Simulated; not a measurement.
# Pt4Cd2Sr4, r2SCAN: a self-consistent calculation at fixed positions

Program: an electronic-structure code (development build), plane waves with its own PAW datasets. The cell is a slab in vacuum. It was generated, and needn't be a real material.

## Input

Lengths are in Å, energies in eV and positions fractional. Keys for the starting density, mixing and convergence are left out.

```yaml
crystal:
  lattice:
    - [6.001187, 0.0, 0.0]
    - [3.131349, 5.133484, 0.0]
    - [0.0, 0.0, 23.95918308]
  atoms:
    - { symbol: Pt, position: [0.411798, 0.912104, 0.48383069] }
    - { symbol: Pt, position: [0.657376, 0.037097, 0.64355879] }
    - { symbol: Pt, position: [0.867818, 0.47332, 0.46805579] }
    - { symbol: Pt, position: [0.093213, 0.590177, 0.64522998] }
    - { symbol: Cd, position: [0.110845, 0.032856, 0.39724753] }
    - { symbol: Cd, position: [0.287953, 0.256185, 0.56937587] }
    - { symbol: Sr, position: [0.413561, 0.376038, 0.4232416] }
    - { symbol: Sr, position: [0.58796, 0.565391, 0.58523106] }
    - { symbol: Sr, position: [0.759924, 0.717554, 0.35477003] }
    - { symbol: Sr, position: [0.916619, 0.922839, 0.53769446] }
kpoints:
  mp_grid: { grid: [4, 4, 1], shift: [0.5, 0.0, 0.0] }
magnetization:
  spin_polarized: false
scf:
  occupations: { method: methfessel_paxton, width: 0.1053 }
  lower_state_search: "off"
hamiltonian:
  pseudopotentials: { kind: paw }
  xc: r2scan
efield:
  axis: 3
  dipole_correction: true
basis:
  ecutwfc: 500
```

## Result

- Free energy: -80906.4105 eV per cell, -8090.6410 eV per atom (its zero depends on the PAW datasets)
- Energy extrapolated to zero smearing: -80906.4108 eV per cell
- Valence electrons: 152
- k-points at the start of the run: 8
- Spin: not polarised

Electrons near each atom are the smooth valence density's integral over a sphere (radii in Å: Pt 1.40, Cd 1.40, Sr 1.40). The spheres may overlap, only waves up to 11 Å⁻¹ are summed, and the values aren't ionic charges.

| Atom | Electrons |
|---|---|
| Pt 1 | 17.03 |
| Pt 2 | 16.95 |
| Pt 3 | 16.96 |
| Pt 4 | 16.94 |
| Cd 5 | 18.83 |
| Cd 6 | 18.98 |
| Sr 7 | 8.02 |
| Sr 8 | 8.05 |
| Sr 9 | 7.98 |
| Sr 10 | 8.11 |

Long-wave Fourier components of the smooth valence density, as its integral over the cell times exp(-iG·r), in electrons:

| h k l | d, Å | Re | Im |
|---|---|---|---|
| 0 0 1 | 23.959 | -124 | 14.2 |
| 0 0 2 | 11.980 | 58.4 | -15.4 |
| 0 0 3 | 7.986 | 3.17 | 1.90 |
| 0 0 4 | 5.990 | -29.9 | 14.9 |
| 1 1 0 | 5.238 | -29.6 | -0.86 |
| 0 1 0 | 5.133 | 9.45 | -2.55 |
| 1 0 0 | 5.123 | 5.26 | -9.57 |
| 1 1 1 | 5.117 | -8.35 | -3.62 |
| 1 1 -1 | 5.117 | 55.7 | 21.1 |
| 0 1 1 | 5.020 | -4.93 | -1.08 |
| 0 1 -1 | 5.020 | -10.1 | 10.2 |
| 1 0 1 | 5.010 | -2.74 | 4.25 |
| 1 0 -1 | 5.010 | -1.88 | 16.5 |
| 1 1 2 | 4.799 | 32.4 | -6.49 |

This state isn't known to be the ground state.
